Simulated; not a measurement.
# V2O2, PBE +U: a self-consistent calculation at fixed positions

Program: an electronic-structure code (development build), plane waves with its own PAW datasets. The cell is a known structure type with other elements put in, at an estimated volume. It was generated, and needn't be a real material.

## Input

Lengths are in Å, energies in eV and positions fractional. Keys for the starting density, mixing and convergence are left out.

```yaml
crystal:
  lattice:
    - [4.44504277, 2.22252139, 2.22252139]
    - [2.22252139, 4.44504277, 2.22252139]
    - [2.22252139, 2.22252139, 4.44504277]
  atoms:
    - { symbol: V, position: [0.0, 0.0, 0.0], spin: 3.0 }
    - { symbol: V, position: [0.5, 0.5, 0.5], spin: -3.0 }
    - { symbol: O, position: [0.25, 0.25, 0.25] }
    - { symbol: O, position: [0.75, 0.75, 0.75] }
kpoints:
  mp_grid: { grid: [7, 7, 7], shift: [0.5, 0.5, 0.5] }
magnetization:
  spin_polarized: true
scf:
  occupations: { method: gaussian, width: 0.0373 }
hamiltonian:
  pseudopotentials: { kind: paw }
  xc: pbe
  hubbard:
    projectors: all-electron-ortho-atomic
    sites: [{ species: V, l: d, u_eff: 6.07 }]
basis:
  ecutwfc: 420
```

## Result

- Free energy: -6956.8719 eV per cell, -1739.2180 eV per atom (its zero depends on the PAW datasets)
- Energy extrapolated to zero smearing: -6956.8719 eV per cell
- Valence electrons: 38
- k-points at the start of the run: 44
- Spin: collinear
- Total spin moment of the cell: about 0.0 μB

Electrons near each atom are the smooth valence density's integral over a sphere (radii in Å: V 1.40, O 0.95). The spheres may overlap, only waves up to 11 Å⁻¹ are summed, and the values aren't ionic charges. The spin moments are the program's own, from other spheres that don't overlap.

| Atom | Electrons | Spin moment, μB |
|---|---|---|
| V 1 | 12.09 | 2.35 |
| V 2 | 12.09 | -2.35 |
| O 3 | 5.75 | 0.00 |
| O 4 | 5.75 | 0.00 |

Long-wave Fourier components of the smooth valence density, as its integral over the cell times exp(-iG·r), in electrons:

| h k l | d, Å | Re | Im |
|---|---|---|---|
| 2 2 2 | 2.566 | 6.85 | 0.00 |
| 0 1 1 | 2.566 | 6.84 | 0.00 |
| 1 0 1 | 2.566 | 6.84 | 0.00 |
| 1 1 0 | 2.566 | 6.84 | 0.00 |
| 1 1 2 | 2.223 | 20.0 | 0.00 |
| 1 2 1 | 2.223 | 20.0 | 0.00 |
| 2 1 1 | 2.223 | 20.0 | 0.00 |
| 3 3 2 | 1.572 | 12.3 | 0.00 |
| 2 3 3 | 1.572 | 12.3 | 0.00 |
| 3 2 3 | 1.572 | 12.3 | 0.00 |
| 0 1 -1 | 1.572 | 12.3 | 0.00 |
| 1 0 -1 | 1.572 | 12.3 | 0.00 |
| 1 -1 0 | 1.572 | 12.3 | 0.00 |
| 3 3 4 | 1.340 | 3.31 | 0.00 |

This state isn't known to be the ground state.
